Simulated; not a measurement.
# Os2Si2La, a composed functional: a self-consistent calculation at fixed positions

Program: an electronic-structure code (development build), plane waves with its own PAW datasets. The cell is strained, with displaced atoms. It was generated, and needn't be a real material.

## Input

Lengths are in Å, energies in eV and positions fractional. Keys for the starting density, mixing and convergence are left out.

```yaml
crystal:
  lattice:
    - [-0.040567, 4.097749, -0.029859]
    - [4.027814, -0.040567, -0.008487]
    - [2.00379, 2.064358, -4.878476]
  atoms:
    - { symbol: Os, position: [0.749064, 0.248191, 0.512925] }
    - { symbol: Os, position: [0.278604, 0.754778, 0.485391] }
    - { symbol: Si, position: [0.392379, 0.400344, 0.229668] }
    - { symbol: Si, position: [0.656681, 0.60023, 0.736622] }
    - { symbol: La, position: [0.978878, 0.017731, 0.005961] }
kpoints:
  mp_grid: { grid: [5, 5, 4], shift: [0.0, 0.0, 0.5] }
magnetization:
  spin_polarized: false
scf:
  occupations: { method: gaussian, width: 0.1727 }
  lower_state_search: "off"
hamiltonian:
  pseudopotentials: { kind: paw }
  xc:
    exchange: { pbe: { weight: 1.0, kappa: 0.952, mu: 0.22 } }
    correlation: pbesol
basis:
  ecutwfc: 420
```

## Result

- Free energy: -30353.0849 eV per cell, -6070.6170 eV per atom (its zero depends on the PAW datasets)
- Energy extrapolated to zero smearing: -30353.0636 eV per cell
- Valence electrons: 51
- k-points at the start of the run: 50
- Spin: not polarised

Electrons near each atom are the smooth valence density's integral over a sphere (radii in Å: Os 1.40, Si 1.40, La 1.40). The spheres may overlap, only waves up to 11 Å⁻¹ are summed, and the values aren't ionic charges.

| Atom | Electrons |
|---|---|
| Os 1 | 15.34 |
| Os 2 | 15.31 |
| Si 3 | 4.20 |
| Si 4 | 4.54 |
| La 5 | 8.44 |

Long-wave Fourier components of the smooth valence density, as its integral over the cell times exp(-iG·r), in electrons:

| h k l | d, Å | Re | Im |
|---|---|---|---|
| 0 0 1 | 4.859 | -18.2 | -0.39 |
| 1 0 1 | 3.795 | 3.01 | 0.68 |
| 1 0 0 | 3.755 | 1.10 | 1.34 |
| 0 1 1 | 3.726 | 4.87 | -1.07 |
| 0 1 0 | 3.715 | 3.09 | -0.63 |
| 1 -1 0 | 2.901 | -11.9 | 1.96 |
| 1 1 1 | 2.844 | -11.6 | 1.43 |
| 1 0 2 | 2.559 | 5.02 | 0.12 |
| 0 1 2 | 2.530 | 1.47 | -0.32 |
| 1 0 -1 | 2.523 | 6.32 | 0.00 |
| 0 1 -1 | 2.519 | 1.93 | -0.25 |
| 1 -1 1 | 2.499 | 17.6 | -0.50 |
| 1 -1 -1 | 2.483 | 16.7 | -0.38 |
| 1 1 2 | 2.469 | 16.9 | -1.38 |

This state isn't known to be the ground state.
